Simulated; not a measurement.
# S4Ti2Na2, a composed functional: a self-consistent calculation at fixed positions

Program: an electronic-structure code (development build), plane waves with its own PAW datasets. The cell is a known structure type with other elements put in, then strained and with its atoms displaced. It was generated, and needn't be a real material.

## Input

Lengths are in Å, energies in eV and positions fractional. Keys for the starting density, mixing and convergence are left out.

```yaml
crystal:
  lattice:
    - [1.619564, 2.881692, 0.080928]
    - [-1.609365, 2.875803, 0.056731]
    - [0.106966, 0.351338, 14.854472]
  atoms:
    - { symbol: S, position: [0.390367, 0.280645, 0.145036] }
    - { symbol: S, position: [0.678184, 0.649171, 0.633018] }
    - { symbol: S, position: [0.328272, 0.355106, 0.382207] }
    - { symbol: S, position: [0.646158, 0.715247, 0.858193] }
    - { symbol: Ti, position: [0.026413, 0.9981, 0.246018] }
    - { symbol: Ti, position: [0.977728, 0.017613, 0.753085] }
    - { symbol: Na, position: [0.942766, 0.099789, 0.989206] }
    - { symbol: Na, position: [0.957324, 0.028735, 0.494661] }
kpoints:
  mp_grid: { grid: [4, 4, 1], shift: [0, 0, 0] }
magnetization:
  spin_polarized: false
scf:
  occupations: { method: fermi_dirac, width: 0.0399 }
hamiltonian:
  pseudopotentials: { kind: paw }
  xc:
    exchange: pbe
    correlation: pbe
    exx: { coeff: 0.314, omega: 0.214 }
basis:
  ecutwfc: 420
```

## Result

The hybrid ran on the mesh above. Its free energy and density were then corrected to a 6×6×2 mesh, by adding the change that a PBE run showed between the two meshes.

- Free energy: -11590.6120 eV per cell, -1448.8265 eV per atom (its zero depends on the PAW datasets)
- Valence electrons: 66
- k-points at the start of the run: 10
- Spin: not polarised

Electrons near each atom are the smooth valence density's integral over a sphere (radii in Å: S 1.32, Ti 1.40, Na 1.40). The spheres may overlap, only waves up to 11 Å⁻¹ are summed, and the values aren't ionic charges.

| Atom | Electrons |
|---|---|
| S 1 | 5.53 |
| S 2 | 5.37 |
| S 3 | 5.35 |
| S 4 | 5.55 |
| Ti 5 | 10.81 |
| Ti 6 | 10.88 |
| Na 7 | 8.38 |
| Na 8 | 8.57 |

Long-wave Fourier components of the smooth valence density, as its integral over the cell times exp(-iG·r), in electrons:

| h k l | d, Å | Re | Im |
|---|---|---|---|
| 0 0 1 | 14.841 | -0.52 | 0.62 |
| 0 0 2 | 7.420 | -7.48 | 1.67 |
| 0 0 3 | 4.947 | -3.22 | 0.05 |
| 0 0 4 | 3.710 | 16.9 | 4.79 |
| 0 0 5 | 2.968 | 3.80 | 0.31 |
| 1 1 0 | 2.876 | 21.8 | -1.68 |
| 1 1 1 | 2.849 | 4.99 | -2.59 |
| 1 0 0 | 2.819 | 20.5 | 4.29 |
| 0 1 0 | 2.812 | 21.5 | -5.63 |
| 1 1 -1 | 2.799 | -5.02 | -2.20 |
| 1 0 1 | 2.788 | -8.11 | 1.48 |
| 0 1 1 | 2.768 | -4.50 | -2.47 |
| 0 1 -1 | 2.757 | 5.54 | -2.52 |
| 1 0 -1 | 2.752 | 7.12 | 0.39 |

This state isn't known to be the ground state.
